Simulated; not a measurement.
# Se3Sb2Tl2, r2SCAN: a self-consistent calculation at fixed positions

Program: an electronic-structure code (development build), plane waves with its own PAW datasets. The cell is a crystal's, with a point defect. It was generated, and needn't be a real material.

## Input

Lengths are in Å, energies in eV and positions fractional. Keys for the starting density, mixing and convergence are left out.

```yaml
crystal:
  lattice:
    - [4.27639, -0.053936, 0.153316]
    - [-0.058065, 4.216197, 0.027486]
    - [0.44014, 0.073297, 12.017307]
  atoms:
    - { symbol: Se, position: [0.508992, 0.498202, 0.774442] }
    - { symbol: Se, position: [0.995563, 0.506023, 0.728956] }
    - { symbol: Se, position: [0.507386, 0.493735, 0.224646] }
    - { symbol: Sb, position: [0.000117, 0.997642, 0.999459] }
    - { symbol: Sb, position: [0.498523, 0.996977, 0.495406] }
    - { symbol: Tl, position: [0.48978, 0.506087, 0.998134] }
    - { symbol: Tl, position: [0.004039, 0.496554, 0.495341] }
kpoints:
  mp_grid: { grid: [4, 4, 2], shift: [0.0, 0.5, 0.5] }
magnetization:
  spin_polarized: false
scf:
  occupations: { method: fermi_dirac, width: 0.1418 }
  lower_state_search: "off"
hamiltonian:
  pseudopotentials: { kind: paw }
  xc: r2scan
basis:
  ecutwfc: 500
```

## Result

- Free energy: -52345.4085 eV per cell, -7477.9155 eV per atom (its zero depends on the PAW datasets)
- Energy extrapolated to zero smearing: -52345.1929 eV per cell
- Valence electrons: 104
- k-points at the start of the run: 16
- Spin: not polarised

Electrons near each atom are the smooth valence density's integral over a sphere (radii in Å: Se 1.40, Sb 1.40, Tl 1.40). The spheres may overlap, only waves up to 11 Å⁻¹ are summed, and the values aren't ionic charges.

| Atom | Electrons |
|---|---|
| Se 1 | 15.41 |
| Se 2 | 15.40 |
| Se 3 | 14.69 |
| Sb 4 | 12.96 |
| Sb 5 | 12.96 |
| Tl 6 | 11.36 |
| Tl 7 | 11.29 |

Long-wave Fourier components of the smooth valence density, as its integral over the cell times exp(-iG·r), in electrons:

| h k l | d, Å | Re | Im |
|---|---|---|---|
| 0 0 1 | 11.993 | 2.81 | 14.7 |
| 0 0 2 | 5.997 | 5.92 | -2.23 |
| 1 0 0 | 4.267 | -12.9 | 0.76 |
| 0 1 0 | 4.215 | -34.7 | 0.36 |
| 1 0 1 | 4.115 | -2.24 | 12.5 |
| 0 0 3 | 3.998 | -6.52 | -12.8 |
| 0 1 1 | 3.994 | -3.12 | -12.2 |
| 0 1 -1 | 3.959 | -1.46 | 12.8 |
| 1 0 -1 | 3.931 | -1.21 | -12.5 |
| 1 0 2 | 3.602 | 11.3 | -5.65 |
| 0 1 2 | 3.471 | 37.5 | 3.82 |
| 0 1 -2 | 3.426 | 37.3 | -2.60 |
| 1 0 -2 | 3.363 | 10.8 | 0.96 |
| 1 -1 0 | 3.040 | 10.8 | -1.42 |

This state isn't known to be the ground state.
